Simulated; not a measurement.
# Bi6Ge10, r2SCAN: a self-consistent calculation at fixed positions

Program: an electronic-structure code (development build), plane waves with its own PAW datasets. The cell is a known structure type with other elements put in, at an estimated volume. It was generated, and needn't be a real material.

## Input

Lengths are in Å, energies in eV and positions fractional. Keys for the starting density, mixing and convergence are left out.

```yaml
crystal:
  lattice:
    - [0.0, 8.03645, 0.0]
    - [8.03645, 0.0, 0.0]
    - [4.018225, 4.018225, -5.962924]
  atoms:
    - { symbol: Bi, position: [0.8448, 0.3448, 0.0] }
    - { symbol: Bi, position: [0.3448, 0.1552, 0.0] }
    - { symbol: Bi, position: [0.1552, 0.6552, 0.0] }
    - { symbol: Bi, position: [0.6552, 0.8448, 0.0] }
    - { symbol: Ge, position: [0.8103, 0.3103, 0.67] }
    - { symbol: Ge, position: [0.3103, 0.5197, 0.67] }
    - { symbol: Ge, position: [0.5197, 0.0197, 0.67] }
    - { symbol: Ge, position: [0.0197, 0.8103, 0.67] }
    - { symbol: Ge, position: [0.6897, 0.4803, 0.33] }
    - { symbol: Ge, position: [0.1897, 0.6897, 0.33] }
    - { symbol: Ge, position: [0.9803, 0.1897, 0.33] }
    - { symbol: Ge, position: [0.4803, 0.9803, 0.33] }
    - { symbol: Ge, position: [0.0, 0.0, 0.0] }
    - { symbol: Ge, position: [0.5, 0.5, 0.0] }
    - { symbol: Bi, position: [0.25, 0.25, 0.5] }
    - { symbol: Bi, position: [0.75, 0.75, 0.5] }
kpoints:
  mp_grid: { grid: [3, 3, 3], shift: [0.0, 0.0, 0.0] }
magnetization:
  spin_polarized: false
scf:
  occupations: { method: fermi_dirac, width: 0.0492 }
  lower_state_search: "off"
hamiltonian:
  pseudopotentials: { kind: paw }
  xc: r2scan
basis:
  ecutwfc: 500
```

## Result

- Free energy: -117488.2745 eV per cell, -7343.0172 eV per atom (its zero depends on the PAW datasets)
- Energy extrapolated to zero smearing: -117488.2379 eV per cell
- Valence electrons: 230
- k-points at the start of the run: 6
- Spin: not polarised

Electrons near each atom are the smooth valence density's integral over a sphere (radii in Å: Bi 1.40, Ge 1.40). The spheres may overlap, only waves up to 11 Å⁻¹ are summed, and the values aren't ionic charges.

| Atom | Electrons |
|---|---|
| Bi 1 | 12.86 |
| Bi 2 | 12.86 |
| Bi 3 | 12.86 |
| Bi 4 | 12.86 |
| Ge 5 | 12.65 |
| Ge 6 | 12.65 |
| Ge 7 | 12.65 |
| Ge 8 | 12.65 |
| Ge 9 | 12.65 |
| Ge 10 | 12.65 |
| Ge 11 | 12.65 |
| Ge 12 | 12.65 |
| Ge 13 | 12.73 |
| Ge 14 | 12.73 |
| Bi 15 | 12.79 |
| Bi 16 | 12.79 |

Long-wave Fourier components of the smooth valence density, as its integral over the cell times exp(-iG·r), in electrons:

| h k l | d, Å | Re | Im |
|---|---|---|---|
| 0 0 1 | 5.963 | 1.74 | 0.00 |
| 1 1 1 | 5.683 | -3.22 | 0.00 |
| 1 -1 0 | 5.683 | -3.22 | 0.00 |
| 1 1 0 | 4.114 | 4.84 | 0.00 |
| 1 1 2 | 4.114 | 4.84 | 0.00 |
| 1 -1 1 | 4.114 | 4.84 | 0.00 |
| 1 -1 -1 | 4.114 | 4.84 | 0.00 |
| 0 2 1 | 4.018 | 5.05 | 0.00 |
| 2 0 1 | 4.018 | 5.05 | 0.00 |
| 1 2 1 | 3.441 | 4.54 | 0.00 |
| 1 2 2 | 3.441 | 4.54 | 0.00 |
| 1 -2 0 | 3.441 | -4.54 | 0.00 |
| 1 -2 -1 | 3.441 | -4.54 | 0.00 |
| 2 1 1 | 3.441 | -4.54 | 0.00 |

This state isn't known to be the ground state.
